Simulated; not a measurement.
# Sb4Cr2, r2SCAN: a self-consistent calculation at fixed positions

Program: an electronic-structure code (development build), plane waves with its own PAW datasets. The cell is a crystal's, with a point defect. It was generated, and needn't be a real material.

## Input

Lengths are in Å, energies in eV and positions fractional. Keys for the starting density, mixing and convergence are left out.

```yaml
crystal:
  lattice:
    - [6.126299, -0.113696, -0.06898]
    - [-0.12966, 6.878541, -0.042205]
    - [-0.03744, -0.020087, 3.395884]
  atoms:
    - { symbol: Sb, position: [0.980871, 0.99484, 0.117752] }
    - { symbol: Cr, position: [0.545094, 0.512313, 0.462361] }
    - { symbol: Cr, position: [0.188832, 0.379541, 0.938796] }
    - { symbol: Sb, position: [0.825326, 0.640274, 0.027694] }
    - { symbol: Sb, position: [0.689975, 0.171541, 0.481286] }
    - { symbol: Sb, position: [0.260053, 0.874335, 0.385626] }
kpoints:
  mp_grid: { grid: [3, 3, 5], shift: [0.5, 0.5, 0.0] }
magnetization:
  spin_polarized: false
scf:
  occupations: { method: cold, width: 0.0705 }
  lower_state_search: "off"
hamiltonian:
  pseudopotentials: { kind: paw }
  xc: r2scan
basis:
  ecutwfc: 500
```

## Result

- Free energy: -32749.1460 eV per cell, -5458.1910 eV per atom (its zero depends on the PAW datasets)
- Energy extrapolated to zero smearing: -32749.1452 eV per cell
- Valence electrons: 88
- k-points at the start of the run: 23
- Spin: not polarised

Electrons near each atom are the smooth valence density's integral over a sphere (radii in Å: Sb 1.40, Cr 1.40). The spheres may overlap, only waves up to 11 Å⁻¹ are summed, and the values aren't ionic charges.

| Atom | Electrons |
|---|---|
| Sb 1 | 13.91 |
| Cr 2 | 13.30 |
| Cr 3 | 12.77 |
| Sb 4 | 13.34 |
| Sb 5 | 13.23 |
| Sb 6 | 13.55 |

Long-wave Fourier components of the smooth valence density, as the integral over the cell of the density times exp(-iG·r), in electrons:

| h k l | d, Å | Re | Im |
|---|---|---|---|
| 0 1 0 | 6.875 | -1.70 | 0.63 |
| 1 0 0 | 6.122 | 5.67 | 4.07 |
| 1 -1 0 | 4.660 | 11.5 | -7.66 |
| 1 1 0 | 4.489 | 15.5 | 0.18 |
| 0 2 0 | 3.437 | 13.2 | 1.18 |
| 0 0 1 | 3.395 | -0.72 | -14.5 |
| 2 0 0 | 3.061 | -10.8 | -7.27 |
| 0 1 -1 | 3.059 | -12.4 | 13.5 |
| 1 -2 0 | 3.046 | -31.6 | -6.44 |
| 0 1 1 | 3.029 | 2.05 | -6.54 |
| 1 0 -1 | 2.998 | 25.1 | -1.07 |
| 1 2 0 | 2.950 | 33.2 | 0.67 |
| 1 0 1 | 2.941 | 26.8 | -5.97 |
| 2 -1 0 | 2.836 | 14.8 | 4.11 |

This state isn't known to be the ground state. Spin polarisation was switched off, and a magnetic state may lie much lower.
